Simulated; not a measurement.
# GdN2, r2SCAN +U with spin-orbit coupling: a self-consistent calculation at fixed positions

Program: an electronic-structure code (development build), plane waves with its own PAW datasets. The cell is a known structure type with other elements put in, then strained and with its atoms displaced. It was generated, and needn't be a real material.

## Input

Lengths are in Å, energies in eV and positions fractional. Keys for the starting density, mixing and convergence are left out.

```yaml
crystal:
  lattice:
    - [0.000514, 2.73003, 2.53384]
    - [2.971777, -0.056893, 2.591247]
    - [2.912794, 2.728454, 0.00209]
  atoms:
    - { symbol: Gd, position: [0.969394, 0.984477, 0.059545], spin: 7, spin_axis: [0.72982, 0.68364, 0.00052] }
    - { symbol: "N", position: [0.232626, 0.298516, 0.259655] }
    - { symbol: "N", position: [0.694407, 0.795275, 0.769755] }
kpoints:
  mp_grid: { grid: [6, 6, 6], shift: [0.0, 0.0, 0.5] }
magnetization:
  noncollinear: true
  spin_orbit: true
scf:
  occupations: { method: fermi_dirac, width: 0.026 }
hamiltonian:
  pseudopotentials: { kind: paw_fr }
  xc: r2scan
  hubbard:
    projectors: all-electron-ortho-atomic
    sites: [{ species: Gd, l: f, u: 6.2, j: 0.98 }]
basis:
  ecutwfc: 500
```

## Result

- Free energy: -10096.0754 eV per cell, -3365.3585 eV per atom (its zero depends on the PAW datasets)
- Energy extrapolated to zero smearing: -10096.0742 eV per cell
- Valence electrons: 28
- k-points at the start of the run: 216
- Spin: spinor wavefunctions
- Total spin moment of the cell: about (3.4, 3.1, 0.0) μB

Electrons near each atom are the smooth valence density's integral over a sphere (radii in Å: Gd 1.40, N 1.02). The spheres may overlap, only waves up to 11 Å⁻¹ are summed, and the values aren't ionic charges. The spin moments are the program's own, under a smooth weight round each atom that overlaps its neighbours', so an atom can show some of a neighbour's spin and they needn't add up to the total.

| Atom | Electrons | Spin moment (x, y, z), μB |
|---|---|---|
| Gd 1 | 15.96 | 4.76, 4.46, 0.00 |
| N 2 | 4.62 | -0.67, -0.63, 0.00 |
| N 3 | 4.64 | -0.64, -0.59, 0.00 |

Eigenvalues of the Hubbard occupation matrices (spin and orbital together):

- Gd 1 4f: 0.01 0.01 0.01 0.01 0.01 0.01 0.02 0.98 0.99 0.99 1.00 1.00 1.00 1.00

Long-wave Fourier components of the smooth valence density, as its integral over the cell times exp(-iG·r), in electrons:

| h k l | d, Å | Re | Im |
|---|---|---|---|
| 0 1 0 | 3.231 | 11.0 | 1.12 |
| 0 0 1 | 3.144 | 10.3 | -3.99 |
| 1 1 1 | 3.143 | 11.5 | -1.03 |
| 1 0 0 | 3.138 | 9.80 | 1.88 |
| 0 1 1 | 2.941 | 3.68 | -0.28 |
| 1 0 1 | 2.757 | 3.29 | -2.62 |
| 1 1 0 | 2.561 | 2.78 | 2.96 |
| 1 -1 0 | 2.032 | 10.1 | 2.70 |
| 1 1 2 | 1.991 | 9.60 | -3.82 |
| 1 2 1 | 1.952 | 9.73 | -1.62 |
| 1 0 -1 | 1.911 | 8.56 | 4.38 |
| 0 1 -1 | 1.896 | 8.94 | 1.93 |
| 2 1 1 | 1.857 | 9.15 | 0.87 |
| 0 2 1 | 1.763 | 5.05 | -0.97 |

This state isn't known to be the ground state.
